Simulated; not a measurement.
# AuSm3N6, r2SCAN: a self-consistent calculation at fixed positions

Program: an electronic-structure code (development build), plane waves with its own PAW datasets. The cell is a known structure type with other elements put in, at an estimated volume. It was generated, and needn't be a real material.

## Input

Lengths are in Å, energies in eV and positions fractional. Keys for the starting density, mixing and convergence are left out.

```yaml
crystal:
  lattice:
    - [3.699547, 0.0, 0.0]
    - [-0.08901, 5.610184, 0.0]
    - [-1.583333, -0.128423, 6.881066]
  atoms:
    - { symbol: Au, position: [0.0, 0.0, 0.0] }
    - { symbol: Sm, position: [0.388, 0.478, 0.2379] }
    - { symbol: Sm, position: [0.612, 0.522, 0.7621] }
    - { symbol: "N", position: [0.162, 0.303, 0.885] }
    - { symbol: "N", position: [0.838, 0.697, 0.115] }
    - { symbol: "N", position: [0.484, 0.741, 0.478] }
    - { symbol: "N", position: [0.516, 0.259, 0.522] }
    - { symbol: "N", position: [0.13, 0.797, 0.793] }
    - { symbol: "N", position: [0.87, 0.203, 0.207] }
    - { symbol: Sm, position: [0.0, 0.0, 0.5] }
kpoints:
  mp_grid: { grid: [5, 3, 3], shift: [0.0, 0.5, 0.5] }
magnetization:
  spin_polarized: false
scf:
  occupations: { method: fermi_dirac }
  lower_state_search: standard
hamiltonian:
  pseudopotentials: { kind: paw }
  xc: r2scan
basis:
  ecutwfc: 500
```

## Result

- Free energy: -40234.3609 eV per cell, -4023.4361 eV per atom (its zero depends on the PAW datasets)
- Energy extrapolated to zero smearing: -40234.1487 eV per cell
- Valence electrons: 97
- k-points at the start of the run: 23
- Spin: not polarised

Electrons near each atom are the smooth valence density's integral over a sphere (radii in Å: Au 1.40, Sm 1.40, N 1.02). The spheres may overlap, only waves up to 11 Å⁻¹ are summed, and the values aren't ionic charges.

| Atom | Electrons |
|---|---|
| Au 1 | 18.35 |
| Sm 2 | 13.88 |
| Sm 3 | 13.88 |
| N 4 | 4.72 |
| N 5 | 4.72 |
| N 6 | 4.78 |
| N 7 | 4.78 |
| N 8 | 4.79 |
| N 9 | 4.79 |
| Sm 10 | 13.83 |

Long-wave Fourier components of the smooth valence density, as its integral over the cell times exp(-iG·r), in electrons:

| h k l | d, Å | Re | Im |
|---|---|---|---|
| 0 0 1 | 6.881 | 5.55 | 0.00 |
| 0 1 0 | 5.609 | 2.68 | 0.00 |
| 0 1 -1 | 4.388 | 5.12 | 0.00 |
| 0 1 1 | 4.309 | -3.87 | 0.00 |
| 1 0 0 | 3.605 | 9.39 | 0.00 |
| 1 0 -1 | 3.536 | 17.3 | 0.00 |
| 0 0 2 | 3.441 | 5.10 | 0.00 |
| 1 -1 0 | 3.060 | 35.8 | 0.00 |
| 1 1 0 | 3.006 | 32.1 | 0.00 |
| 1 -1 -1 | 3.004 | -5.76 | 0.00 |
| 1 1 -1 | 2.978 | -10.5 | 0.00 |
| 0 1 -2 | 2.958 | 33.4 | 0.00 |
| 1 0 1 | 2.934 | 9.92 | 0.00 |
| 0 1 2 | 2.909 | 34.5 | 0.00 |

This state isn't known to be the ground state.
